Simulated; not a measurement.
# NiSH3, revPBE: a self-consistent calculation at fixed positions

Program: an electronic-structure code (development build), plane waves with its own PAW datasets. The cell is a known structure type with other elements put in, then strained and with its atoms displaced. It was generated, and needn't be a real material.

## Input

Lengths are in Å, energies in eV and positions fractional. Keys for the starting density, mixing and convergence are left out.

```yaml
crystal:
  lattice:
    - [3.305442, 0.00994, 0.026601]
    - [0.00994, 3.453834, -0.054988]
    - [0.026601, -0.054988, 3.357442]
  atoms:
    - { symbol: Ni, position: [0.023771, 0.050635, 0.984219] }
    - { symbol: S, position: [0.521371, 0.473508, 0.53619] }
    - { symbol: H, position: [0.485119, 0.007705, 0.040057] }
    - { symbol: H, position: [0.064686, 0.484919, 0.951225] }
    - { symbol: H, position: [0.999061, 0.001944, 0.577056] }
kpoints:
  mp_grid: { grid: [5, 5, 5], shift: [0.5, 0.0, 0.5] }
magnetization:
  spin_polarized: false
scf:
  occupations: { method: methfessel_paxton, width: 0.0848 }
  lower_state_search: "off"
hamiltonian:
  pseudopotentials: { kind: paw }
  xc: revpbe
basis:
  ecutwfc: 420
```

## Result

- Free energy: -6791.6537 eV per cell, -1358.3307 eV per atom (its zero depends on the PAW datasets)
- Energy extrapolated to zero smearing: -6791.6533 eV per cell
- Valence electrons: 27
- k-points at the start of the run: 63
- Spin: not polarised

Electrons near each atom are the smooth valence density's integral over a sphere (radii in Å: Ni 1.38, S 1.32, H 0.66). The spheres may overlap, only waves up to 11 Å⁻¹ are summed, and the values aren't ionic charges.

| Atom | Electrons |
|---|---|
| Ni 1 | 18.14 |
| S 2 | 5.05 |
| H 3 | 0.65 |
| H 4 | 0.64 |
| H 5 | 0.73 |

Long-wave Fourier components of the smooth valence density, as its integral over the cell times exp(-iG·r), in electrons:

| h k l | d, Å | Re | Im |
|---|---|---|---|
| 0 1 0 | 3.452 | 11.3 | -5.16 |
| 0 0 1 | 3.356 | 11.9 | 2.51 |
| 1 0 0 | 3.305 | 11.7 | -2.07 |
| 0 1 -1 | 2.446 | 12.1 | -4.44 |
| 1 1 0 | 2.395 | 11.7 | -5.30 |
| 1 -1 0 | 2.380 | 12.7 | 1.74 |
| 1 0 1 | 2.374 | 12.8 | -0.81 |
| 0 1 1 | 2.368 | 12.6 | -2.73 |
| 1 0 -1 | 2.336 | 12.3 | -3.61 |
| 1 -1 1 | 1.973 | 8.23 | 3.49 |
| 1 1 -1 | 1.959 | 6.89 | -5.93 |
| 1 1 1 | 1.940 | 7.80 | -3.29 |
| 1 -1 -1 | 1.911 | 8.52 | 0.61 |
| 0 2 0 | 1.726 | 8.58 | -5.30 |

This state isn't known to be the ground state.
